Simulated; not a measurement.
# B12, r2SCAN: a self-consistent calculation at fixed positions

Program: an electronic-structure code (development build), plane waves with its own PAW datasets. The cell is a slab in vacuum. It was generated, and needn't be a real material.

## Input

Lengths are in Å, energies in eV and positions fractional. Keys for the starting density, mixing and convergence are left out.

```yaml
crystal:
  lattice:
    - [5.185884, 0.0, 0.0]
    - [-2.459298, -4.391795, 0.0]
    - [0.0, 0.0, 11.325893]
  atoms:
    - { symbol: B, position: [0.515287, 0.832256, 0.182109] }
    - { symbol: B, position: [0.510454, 0.182424, 0.184614] }
    - { symbol: B, position: [0.632901, 0.060837, 0.057117] }
    - { symbol: B, position: [0.172171, 0.505644, 0.178941] }
    - { symbol: B, position: [0.058053, 0.278358, 0.310048] }
    - { symbol: B, position: [0.193602, 0.167377, 0.175209] }
    - { symbol: B, position: [0.841423, 0.882469, 0.258606] }
    - { symbol: B, position: [0.853815, 0.461844, 0.263019] }
    - { symbol: B, position: [0.034793, 0.266325, 0.049902] }
    - { symbol: B, position: [0.842855, 0.469623, 0.100178] }
    - { symbol: B, position: [0.669846, 0.086864, 0.320263] }
    - { symbol: B, position: [0.851017, 0.879616, 0.10269] }
kpoints:
  mp_grid: { grid: [4, 4, 1], shift: [0.0, 0.5, 0.0] }
magnetization:
  spin_polarized: false
scf:
  occupations: { method: fermi_dirac }
  lower_state_search: "off"
hamiltonian:
  pseudopotentials: { kind: paw }
  xc: r2scan
basis:
  ecutwfc: 500
```

## Result

- Free energy: -1869.7930 eV per cell, -155.8161 eV per atom (its zero depends on the PAW datasets)
- Energy extrapolated to zero smearing: -1869.7181 eV per cell
- Valence electrons: 36
- k-points at the start of the run: 8
- Spin: not polarised

Electrons near each atom are the smooth valence density's integral over a sphere (radii in Å: B 1.15). The spheres may overlap, only waves up to 11 Å⁻¹ are summed, and the values aren't ionic charges.

| Atom | Electrons |
|---|---|
| B 1 | 3.44 |
| B 2 | 3.48 |
| B 3 | 3.06 |
| B 4 | 3.49 |
| B 5 | 3.06 |
| B 6 | 3.47 |
| B 7 | 3.16 |
| B 8 | 3.18 |
| B 9 | 3.04 |
| B 10 | 3.09 |
| B 11 | 3.01 |
| B 12 | 3.20 |

Long-wave Fourier components of the smooth valence density, as its integral over the cell times exp(-iG·r), in electrons:

| h k l | d, Å | Re | Im |
|---|---|---|---|
| 0 0 1 | 11.326 | 12.1 | -26.3 |
| 0 0 2 | 5.663 | -9.09 | -10.9 |
| 1 0 0 | 4.525 | 3.97 | 5.64 |
| 1 -1 0 | 4.406 | -2.75 | 5.42 |
| 0 1 0 | 4.392 | 2.80 | -5.57 |
| 1 0 1 | 4.202 | 4.54 | -1.03 |
| 1 0 -1 | 4.202 | -2.41 | 3.84 |
| 1 -1 1 | 4.106 | 2.85 | 3.07 |
| 1 -1 -1 | 4.106 | -4.03 | -0.38 |
| 0 1 1 | 4.095 | -2.71 | -3.08 |
| 0 1 -1 | 4.095 | 4.44 | 0.37 |
| 0 0 3 | 3.775 | -2.62 | 0.24 |
| 1 0 2 | 3.535 | -0.25 | 0.21 |
| 1 0 -2 | 3.535 | 0.23 | -0.12 |

This state isn't known to be the ground state.
